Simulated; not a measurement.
# Ga2Se6La2, PBE: a self-consistent calculation at fixed positions

Program: an electronic-structure code (development build), plane waves with its own PAW datasets. The cell is a known structure type with other elements put in, then strained and with its atoms displaced. It was generated, and needn't be a real material.

## Input

Lengths are in Å, energies in eV and positions fractional. Keys for the starting density, mixing and convergence are left out.

```yaml
crystal:
  lattice:
    - [3.254434, 1.976618, 5.146205]
    - [-3.635679, 2.05119, 5.355531]
    - [-0.126041, -3.775375, 5.160664]
  atoms:
    - { symbol: Ga, position: [0.999308, 0.998593, 0.98566] }
    - { symbol: Ga, position: [0.51248, 0.500314, 0.492001] }
    - { symbol: Se, position: [0.809947, 0.692722, 0.246881] }
    - { symbol: Se, position: [0.242617, 0.807318, 0.701597] }
    - { symbol: Se, position: [0.698181, 0.242151, 0.809482] }
    - { symbol: Se, position: [0.190647, 0.312103, 0.756428] }
    - { symbol: Se, position: [0.740747, 0.197333, 0.31215] }
    - { symbol: Se, position: [0.302158, 0.751663, 0.196545] }
    - { symbol: La, position: [0.244075, 0.250859, 0.250993] }
    - { symbol: La, position: [0.756381, 0.747463, 0.752356] }
kpoints:
  mp_grid: { grid: [4, 3, 4], shift: [0.0, 0.5, 0.0] }
magnetization:
  spin_polarized: false
scf:
  occupations: { method: fermi_dirac }
  lower_state_search: "off"
hamiltonian:
  pseudopotentials: { kind: paw }
  xc: pbe
basis:
  ecutwfc: 420
```

## Result

- Free energy: -52888.7697 eV per cell, -5288.8770 eV per atom (its zero depends on the PAW datasets)
- Energy extrapolated to zero smearing: -52888.7448 eV per cell
- Valence electrons: 144
- k-points at the start of the run: 26
- Spin: not polarised

Electrons near each atom are the smooth valence density's integral over a sphere (radii in Å: Ga 1.40, Se 1.40, La 1.40). The spheres may overlap, only waves up to 11 Å⁻¹ are summed, and the values aren't ionic charges.

| Atom | Electrons |
|---|---|
| Ga 1 | 12.69 |
| Ga 2 | 12.60 |
| Se 3 | 15.30 |
| Se 4 | 15.30 |
| Se 5 | 15.34 |
| Se 6 | 15.25 |
| Se 7 | 15.24 |
| Se 8 | 15.27 |
| La 9 | 8.16 |
| La 10 | 8.17 |

Long-wave Fourier components of the smooth valence density, as its integral over the cell times exp(-iG·r), in electrons:

| h k l | d, Å | Re | Im |
|---|---|---|---|
| 0 1 0 | 5.709 | -0.10 | 0.14 |
| 1 0 0 | 5.421 | 1.74 | 0.90 |
| 0 0 1 | 5.373 | 1.09 | 0.66 |
| 1 1 1 | 5.211 | -1.33 | 1.48 |
| 0 1 1 | 4.776 | 31.4 | 2.64 |
| 1 1 0 | 4.721 | 31.6 | 1.11 |
| 1 0 1 | 4.591 | 31.8 | 1.35 |
| 1 -1 0 | 3.439 | 1.36 | -1.66 |
| 0 1 -1 | 3.394 | 2.85 | -1.37 |
| 1 2 1 | 3.379 | 8.47 | 2.56 |
| 1 0 -1 | 3.336 | 3.11 | -3.94 |
| 2 1 1 | 3.197 | 7.08 | 1.64 |
| 1 1 2 | 3.194 | 7.19 | 2.45 |
| 0 2 1 | 2.956 | -28.9 | 1.59 |

This state isn't known to be the ground state.
